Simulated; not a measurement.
# HoP, a composed functional: a self-consistent calculation at fixed positions

Program: an electronic-structure code (development build), plane waves with its own PAW datasets. The cell matches entry 1537718 of the Crystallography Open Database, at 0.995 times its volume per atom.

## Input

Lengths are in Å, energies in eV and positions fractional. Keys for the starting density, mixing and convergence are left out.

```yaml
crystal:
  lattice:
    - [0.0, 2.805607, 2.805607]
    - [2.805607, 0.0, 2.805607]
    - [2.805607, 2.805607, 0.0]
  atoms:
    - { symbol: Ho, position: [0.0, 0.0, 0.0] }
    - { symbol: P, position: [0.5, 0.5, 0.5] }
kpoints:
  mp_grid: { grid: [3, 3, 3], shift: [0, 0, 0] }
magnetization:
  spin_polarized: false
scf:
  occupations: { method: fermi_dirac }
hamiltonian:
  pseudopotentials: { kind: paw }
  xc:
    exchange: pbe
    correlation: pbe
    exx: { coeff: 0.306, omega: 0.165 }
basis:
  ecutwfc: 420
```

## Result

The hybrid ran on the mesh above. Its free energy and density were then corrected to a 6×6×6 mesh, by adding the change that a PBE run showed between the two meshes.

- Free energy: -12074.4344 eV per cell, -6037.2172 eV per atom (its zero depends on the PAW datasets)
- Valence electrons: 26
- Spin: not polarised

Electrons near each atom are the smooth valence density's integral over a sphere (radii in Å: Ho 1.40, P 1.39). The spheres may overlap, only waves up to 11 Å⁻¹ are summed, and the values aren't ionic charges.

| Atom | Electrons |
|---|---|
| Ho 1 | 18.75 |
| P 2 | 4.73 |

Long-wave Fourier components of the smooth valence density, as its integral over the cell times exp(-iG·r), in electrons:

| h k l | d, Å | Re | Im |
|---|---|---|---|
| 0 1 0 | 3.240 | 11.9 | 0.00 |
| 1 0 0 | 3.240 | 11.9 | 0.00 |
| 0 0 1 | 3.240 | 11.9 | 0.00 |
| 1 1 1 | 3.240 | 11.9 | 0.00 |
| 0 1 1 | 2.806 | 14.3 | 0.00 |
| 1 0 1 | 2.806 | 14.4 | 0.00 |
| 1 1 0 | 2.806 | 14.3 | 0.00 |
| 1 -1 0 | 1.984 | 9.44 | 0.00 |
| 0 1 -1 | 1.984 | 9.44 | 0.00 |
| 1 0 -1 | 1.984 | 9.43 | 0.00 |
| 1 1 2 | 1.984 | 9.44 | 0.00 |
| 1 2 1 | 1.984 | 9.43 | 0.00 |
| 2 1 1 | 1.984 | 9.44 | 0.00 |
| 1 -1 1 | 1.692 | 7.50 | 0.00 |

A later search on this cell and these settings reached a lower state, so the state above isn't the ground state.
